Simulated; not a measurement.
# V2Na2F4O4, a composed functional: a self-consistent calculation at fixed positions

Program: an electronic-structure code (development build), plane waves with its own PAW datasets. The cell is strained, with displaced atoms. It was generated, and needn't be a real material.

## Input

Lengths are in Å, energies in eV and positions fractional. Keys for the starting density, mixing and convergence are left out.

```yaml
crystal:
  lattice:
    - [6.4206133, 0.15756807, 0.04953166]
    - [0.08968194, 3.56693553, -0.08265553]
    - [-2.47262489, -0.21578697, 6.63391344]
  atoms:
    - { symbol: V, position: [0.36148307, 0.20973326, 0.28830412] }
    - { symbol: V, position: [0.63450012, 0.74970049, 0.70174225] }
    - { symbol: Na, position: [0.14911678, 0.25692046, 0.72389347] }
    - { symbol: Na, position: [0.86705575, 0.78318192, 0.28732373] }
    - { symbol: F, position: [0.13152334, 0.2384975, 0.37742366] }
    - { symbol: F, position: [0.8860573, 0.72361467, 0.61754341] }
    - { symbol: F, position: [0.65358347, 0.26356493, 0.26483304] }
    - { symbol: F, position: [0.34354368, 0.74493456, 0.74156486] }
    - { symbol: O, position: [0.58938969, 0.25859779, 0.63630312] }
    - { symbol: O, position: [0.41238462, 0.73731919, 0.34710372] }
    - { symbol: O, position: [0.20749154, 0.23086995, 0.03584958] }
    - { symbol: O, position: [0.79119623, 0.75417157, 0.94899976] }
kpoints:
  mp_grid: { grid: [3, 5, 3], shift: [0.5, 0.0, 0.0] }
magnetization:
  spin_polarized: false
scf:
  occupations: { method: fermi_dirac, width: 0.0202 }
  lower_state_search: "off"
hamiltonian:
  pseudopotentials: { kind: paw }
  xc: { exchange: r2scan, correlation: pbe }
basis:
  ecutwfc: 500
```

## Result

- Free energy: -14334.7523 eV per cell, -1194.5627 eV per atom (its zero depends on the PAW datasets)
- Energy extrapolated to zero smearing: -14334.7523 eV per cell
- Valence electrons: 96
- k-points at the start of the run: 23
- Spin: not polarised

Electrons near each atom are the smooth valence density's integral over a sphere (radii in Å: V 1.40, Na 1.40, F 0.96, O 0.95). The spheres may overlap, only waves up to 11 Å⁻¹ are summed, and the values aren't ionic charges.

| Atom | Electrons |
|---|---|
| V 1 | 13.94 |
| V 2 | 13.67 |
| Na 3 | 8.54 |
| Na 4 | 8.43 |
| F 5 | 6.80 |
| F 6 | 6.77 |
| F 7 | 6.76 |
| F 8 | 6.76 |
| O 9 | 5.78 |
| O 10 | 5.80 |
| O 11 | 5.60 |
| O 12 | 5.61 |

Long-wave Fourier components of the smooth valence density, as its integral over the cell times exp(-iG·r), in electrons:

| h k l | d, Å | Re | Im |
|---|---|---|---|
| 0 0 1 | 6.647 | -16.0 | -0.04 |
| 1 0 0 | 6.032 | -8.97 | -1.24 |
| 1 0 -1 | 5.494 | 10.6 | -1.33 |
| 1 0 1 | 3.860 | -1.76 | -0.85 |
| 0 1 0 | 3.561 | 2.20 | 0.10 |
| 1 0 -2 | 3.450 | 3.47 | 0.53 |
| 0 0 2 | 3.324 | -32.4 | 0.98 |
| 0 1 -1 | 3.202 | 17.6 | 3.78 |
| 2 0 -1 | 3.184 | -25.1 | 1.17 |
| 1 1 0 | 3.108 | -24.9 | -1.32 |
| 1 1 -1 | 3.083 | -12.3 | 0.83 |
| 0 1 1 | 3.079 | -15.7 | -4.85 |
| 1 -1 0 | 3.026 | 24.7 | -2.33 |
| 2 0 0 | 3.016 | -12.7 | 0.01 |

This state isn't known to be the ground state.
